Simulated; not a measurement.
# GeReO3, HSE06: a self-consistent calculation at fixed positions

Program: an electronic-structure code (development build), plane waves with its own PAW datasets. The cell is a known structure type with other elements put in, then strained and with its atoms displaced. It was generated, and needn't be a real material.

## Input

Lengths are in Å, energies in eV and positions fractional. Keys for the starting density, mixing and convergence are left out.

```yaml
crystal:
  lattice:
    - [3.697647, 0.034823, 0.013442]
    - [0.034823, 3.662247, -0.010987]
    - [0.013442, -0.010987, 3.669052]
  atoms:
    - { symbol: Ge, position: [0.015044, 0.986222, 0.981794], spin: 0.0 }
    - { symbol: Re, position: [0.455641, 0.470823, 0.504295], spin: 2.0 }
    - { symbol: O, position: [0.980234, 0.505037, 0.493923], spin: 0.0 }
    - { symbol: O, position: [0.498386, 0.014821, 0.480381], spin: 0.0 }
    - { symbol: O, position: [0.489502, 0.505411, 0.996564], spin: 0.0 }
kpoints:
  mp_grid: { grid: [5, 5, 5], shift: [0, 0, 0] }
magnetization:
  spin_polarized: true
scf:
  occupations: { method: methfessel_paxton, width: 0.0709 }
hamiltonian:
  pseudopotentials: { kind: paw }
  xc: hse06
basis:
  ecutwfc: 420
```

## Result

- Free energy: -16859.9858 eV per cell, -3371.9972 eV per atom (its zero depends on the PAW datasets)
- Energy extrapolated to zero smearing: -16859.9860 eV per cell
- Valence electrons: 47
- k-points at the start of the run: 63
- Spin: collinear, with every site's spin moment under 0.01 μB

Electrons near each atom are the smooth valence density's integral over a sphere (radii in Å: Ge 1.40, Re 1.40, O 0.95). The spheres may overlap, only waves up to 11 Å⁻¹ are summed, and the values aren't ionic charges.

| Atom | Electrons |
|---|---|
| Ge 1 | 12.48 |
| Re 2 | 16.07 |
| O 3 | 5.99 |
| O 4 | 6.07 |
| O 5 | 5.98 |

Long-wave Fourier components of the smooth valence density, as its integral over the cell times exp(-iG·r), in electrons:

| h k l | d, Å | Re | Im |
|---|---|---|---|
| 1 0 0 | 3.697 | -3.82 | -3.45 |
| 0 0 1 | 3.669 | -4.10 | 0.78 |
| 0 1 0 | 3.662 | -4.00 | -1.01 |
| 1 1 0 | 2.627 | 11.0 | 3.14 |
| 1 0 1 | 2.614 | 11.5 | 1.44 |
| 0 1 -1 | 2.600 | 11.5 | 2.01 |
| 1 0 -1 | 2.595 | 11.1 | -0.72 |
| 0 1 1 | 2.584 | 11.3 | 2.77 |
| 1 -1 0 | 2.577 | 11.5 | -1.54 |
| 1 1 1 | 2.137 | 12.9 | -0.65 |
| 1 1 -1 | 2.135 | 13.0 | -3.85 |
| 1 -1 1 | 2.118 | 12.2 | 0.94 |
| 1 -1 -1 | 2.100 | 12.0 | -2.23 |
| 2 0 0 | 1.849 | 18.1 | 1.85 |

A later search on this cell and these settings reached a state 2.0 meV per atom lower, so the state above isn't the ground state.
